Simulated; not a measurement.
# K2Fe2Cl6, PBE: a self-consistent calculation at fixed positions

Program: an electronic-structure code (development build), plane waves with its own PAW datasets. The cell is a known structure type with other elements put in, at an estimated volume. It was generated, and needn't be a real material.

## Input

Lengths are in Å, energies in eV and positions fractional. Keys for the starting density, mixing and convergence are left out.

```yaml
crystal:
  lattice:
    - [6.856868, 0.0, 0.0]
    - [-3.428434, 5.938227, 0.0]
    - [0.0, 0.0, 5.398054]
  atoms:
    - { symbol: K, position: [0.33333, 0.66667, 0.24064] }
    - { symbol: K, position: [0.66667, 0.33333, 0.74064] }
    - { symbol: Fe, position: [0.0, 0.0, 0.99046] }
    - { symbol: Fe, position: [0.0, 0.0, 0.49046] }
    - { symbol: Cl, position: [0.16846, 0.33692, 0.73768] }
    - { symbol: Cl, position: [0.66308, 0.83154, 0.74047] }
    - { symbol: Cl, position: [0.16846, 0.83154, 0.74047] }
    - { symbol: Cl, position: [0.83154, 0.66308, 0.24047] }
    - { symbol: Cl, position: [0.33692, 0.16846, 0.24047] }
    - { symbol: Cl, position: [0.83154, 0.16846, 0.24047] }
kpoints:
  mp_grid: { grid: [3, 3, 4], shift: [0.0, 0.0, 0.5] }
magnetization:
  spin_polarized: false
scf:
  occupations: { method: methfessel_paxton, width: 0.0381 }
  lower_state_search: "off"
hamiltonian:
  pseudopotentials: { kind: paw }
  xc: pbe
basis:
  ecutwfc: 420
```

## Result

- Free energy: -18523.2828 eV per cell, -1852.3283 eV per atom (its zero depends on the PAW datasets)
- Energy extrapolated to zero smearing: -18523.2834 eV per cell
- Valence electrons: 92
- k-points at the start of the run: 12
- Spin: not polarised

Electrons near each atom are the smooth valence density's integral over a sphere (radii in Å: K 1.40, Fe 1.40, Cl 1.28). The spheres may overlap, only waves up to 11 Å⁻¹ are summed, and the values aren't ionic charges.

| Atom | Electrons |
|---|---|
| K 1 | 7.81 |
| K 2 | 7.81 |
| Fe 3 | 15.59 |
| Fe 4 | 15.60 |
| Cl 5 | 6.24 |
| Cl 6 | 6.24 |
| Cl 7 | 6.24 |
| Cl 8 | 6.24 |
| Cl 9 | 6.24 |
| Cl 10 | 6.24 |

Long-wave Fourier components of the smooth valence density, as the integral over the cell of the density times exp(-iG·r), in electrons:

| h k l | d, Å | Re | Im |
|---|---|---|---|
| 0 1 0 | 5.938 | 26.9 | 0.00 |
| 1 0 0 | 5.938 | 26.9 | 0.00 |
| 1 -1 0 | 5.938 | 26.9 | 0.00 |
| 0 0 1 | 5.398 | -0.10 | -0.01 |
| 0 1 1 | 3.994 | 2.33 | 0.20 |
| 0 1 -1 | 3.994 | -2.24 | 0.19 |
| 1 0 1 | 3.994 | -2.33 | -0.06 |
| 1 0 -1 | 3.994 | 2.25 | -0.05 |
| 1 -1 1 | 3.994 | 2.25 | 0.05 |
| 1 -1 -1 | 3.994 | -2.33 | 0.06 |
| 1 1 0 | 3.428 | 27.1 | 0.00 |
| 1 -2 0 | 3.428 | 27.1 | 0.00 |
| 2 -1 0 | 3.428 | 27.1 | 0.00 |
| 0 2 0 | 2.969 | 7.38 | 0.00 |

This state isn't known to be the ground state. Spin polarisation was switched off, and a magnetic state may lie much lower.
